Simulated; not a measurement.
# Cu2W2Au2O2, PBE: a self-consistent calculation at fixed positions

Program: an electronic-structure code (development build), plane waves with its own PAW datasets. The cell is a known structure type with other elements put in, at an estimated volume. It was generated, and needn't be a real material.

## Input

Lengths are in Å, energies in eV and positions fractional. Keys for the starting density, mixing and convergence are left out.

```yaml
crystal:
  lattice:
    - [3.93558021, 0.0, 0.0]
    - [0.0, 3.93558021, 0.0]
    - [0.0, 0.0, 8.90213982]
  atoms:
    - { symbol: Cu, position: [0.75, 0.25, 0.5], spin: 1, spin_axis: [1.0, 0.0, 0.0] }
    - { symbol: Cu, position: [0.25, 0.75, 0.5], spin: 1, spin_axis: [1.0, 0.0, 0.0] }
    - { symbol: W, position: [0.25, 0.25, 0.3442], spin: 1, spin_axis: [1.0, 0.0, 0.0] }
    - { symbol: W, position: [0.75, 0.75, 0.6558], spin: 1, spin_axis: [1.0, 0.0, 0.0] }
    - { symbol: Au, position: [0.25, 0.75, 0.0] }
    - { symbol: Au, position: [0.75, 0.25, 0.0] }
    - { symbol: O, position: [0.25, 0.25, 0.9256] }
    - { symbol: O, position: [0.75, 0.75, 0.0744] }
kpoints:
  mp_grid: { grid: [5, 5, 2], shift: [0.5, 0.5, 0.0] }
magnetization:
  noncollinear: true
  spin_orbit: false
scf:
  occupations: { method: fermi_dirac }
hamiltonian:
  pseudopotentials: { kind: paw }
  xc: pbe
basis:
  ecutwfc: 420
```

## Result

The moments were held by a constraint that the input above leaves out: spin_locking {"lock_directions": true}.

- Free energy: -61434.1350 eV per cell, -7679.2669 eV per atom (its zero depends on the PAW datasets)
- Energy extrapolated to zero smearing: -61433.9717 eV per cell
- Valence electrons: 116
- k-points at the start of the run: 12
- Spin: spinor wavefunctions
- Total spin moment of the cell: about (0.9, 0.0, 0.0) μB

Electrons near each atom are the smooth valence density's integral over a sphere (radii in Å: Cu 1.40, W 1.40, Au 1.40, O 0.95). The spheres may overlap, only waves up to 11 Å⁻¹ are summed, and the values aren't ionic charges. The spin moments are the program's own, under a smooth weight round each atom that overlaps its neighbours', so an atom can show some of a neighbour's spin and they needn't add up to the total.

| Atom | Electrons | Spin moment (x, y, z), μB |
|---|---|---|
| Cu 1 | 19.13 | 0.03, 0.00, 0.00 |
| Cu 2 | 19.13 | 0.03, 0.00, 0.00 |
| W 3 | 12.20 | 0.23, 0.00, 0.00 |
| W 4 | 12.20 | 0.23, 0.00, 0.00 |
| Au 5 | 18.23 | 0.02, 0.00, 0.00 |
| Au 6 | 18.23 | 0.02, 0.00, 0.00 |
| O 7 | 5.68 | 0.05, 0.00, 0.00 |
| O 8 | 5.68 | 0.05, 0.00, 0.00 |

Long-wave Fourier components of the smooth valence density, as its integral over the cell times exp(-iG·r), in electrons:

| h k l | d, Å | Re | Im |
|---|---|---|---|
| 0 0 1 | 8.902 | -5.03 | 0.00 |
| 0 0 2 | 4.451 | 61.9 | 0.00 |
| 0 1 1 | 3.599 | -9.80 | 0.00 |
| 0 1 -1 | 3.599 | 9.80 | 0.00 |
| 1 0 1 | 3.599 | -9.80 | 0.00 |
| 1 0 -1 | 3.599 | 9.80 | 0.00 |
| 0 0 3 | 2.967 | 9.61 | 0.00 |
| 0 1 2 | 2.948 | 20.2 | 0.00 |
| 0 1 -2 | 2.948 | -20.2 | 0.00 |
| 1 0 2 | 2.948 | 20.2 | 0.00 |
| 1 0 -2 | 2.948 | -20.2 | 0.00 |
| 1 1 0 | 2.783 | 28.2 | 0.00 |
| 1 -1 0 | 2.783 | -28.2 | 0.00 |
| 1 1 1 | 2.656 | -6.59 | 0.00 |
